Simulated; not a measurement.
# Cl2Hg2, PBE: a self-consistent calculation at fixed positions

Program: an electronic-structure code (development build), plane waves with its own PAW datasets. The cell is a crystal's, with a point defect. It was generated, and needn't be a real material.

## Input

Lengths are in Å, energies in eV and positions fractional. Keys for the starting density, mixing and convergence are left out.

```yaml
crystal:
  lattice:
    - [-0.092152, 4.561349, -0.053631]
    - [4.215697, -0.092152, -0.008451]
    - [2.072067, 2.299928, -5.407708]
  atoms:
    - { symbol: Cl, position: [0.08663, 0.117114, 0.781979] }
    - { symbol: Hg, position: [0.888199, 0.895265, 0.22781] }
    - { symbol: Hg, position: [0.398455, 0.275185, 0.291401] }
    - { symbol: Cl, position: [0.654623, 0.607015, 0.673243] }
kpoints:
  mp_grid: { grid: [4, 5, 4], shift: [0.5, 0.5, 0.5] }
magnetization:
  spin_polarized: false
scf:
  occupations: { method: fermi_dirac, width: 0.0265 }
  lower_state_search: "off"
hamiltonian:
  pseudopotentials: { kind: paw }
  xc: pbe
basis:
  ecutwfc: 420
```

## Result

- Free energy: -29786.2683 eV per cell, -7446.5671 eV per atom (its zero depends on the PAW datasets)
- Energy extrapolated to zero smearing: -29786.2683 eV per cell
- Valence electrons: 54
- k-points at the start of the run: 40
- Spin: not polarised

Electrons near each atom are the smooth valence density's integral over a sphere (radii in Å: Cl 1.28, Hg 1.40). The spheres may overlap, only waves up to 11 Å⁻¹ are summed, and the values aren't ionic charges.

| Atom | Electrons |
|---|---|
| Cl 1 | 6.20 |
| Hg 2 | 18.57 |
| Hg 3 | 18.53 |
| Cl 4 | 6.16 |

Long-wave Fourier components of the smooth valence density, as the integral over the cell of the density times exp(-iG·r), in electrons:

| h k l | d, Å | Re | Im |
|---|---|---|---|
| 0 0 1 | 5.375 | -3.51 | -22.4 |
| 1 0 1 | 4.233 | 6.83 | 3.40 |
| 1 0 0 | 4.160 | 0.72 | 2.28 |
| 0 1 1 | 3.929 | -0.17 | -6.18 |
| 0 1 0 | 3.916 | 9.24 | -5.85 |
| 1 -1 0 | 3.161 | 29.4 | -8.94 |
| 1 1 1 | 3.031 | 31.5 | 3.56 |
| 1 0 2 | 2.850 | 6.65 | -5.76 |
| 1 0 -1 | 2.785 | 5.01 | -0.12 |
| 1 -1 1 | 2.740 | -8.36 | -11.3 |
| 0 1 2 | 2.736 | 1.99 | 3.46 |
| 0 1 -1 | 2.723 | 7.09 | 9.66 |
| 1 -1 -1 | 2.709 | 5.78 | 16.5 |
| 0 0 2 | 2.688 | -25.2 | 1.20 |

This state isn't known to be the ground state.
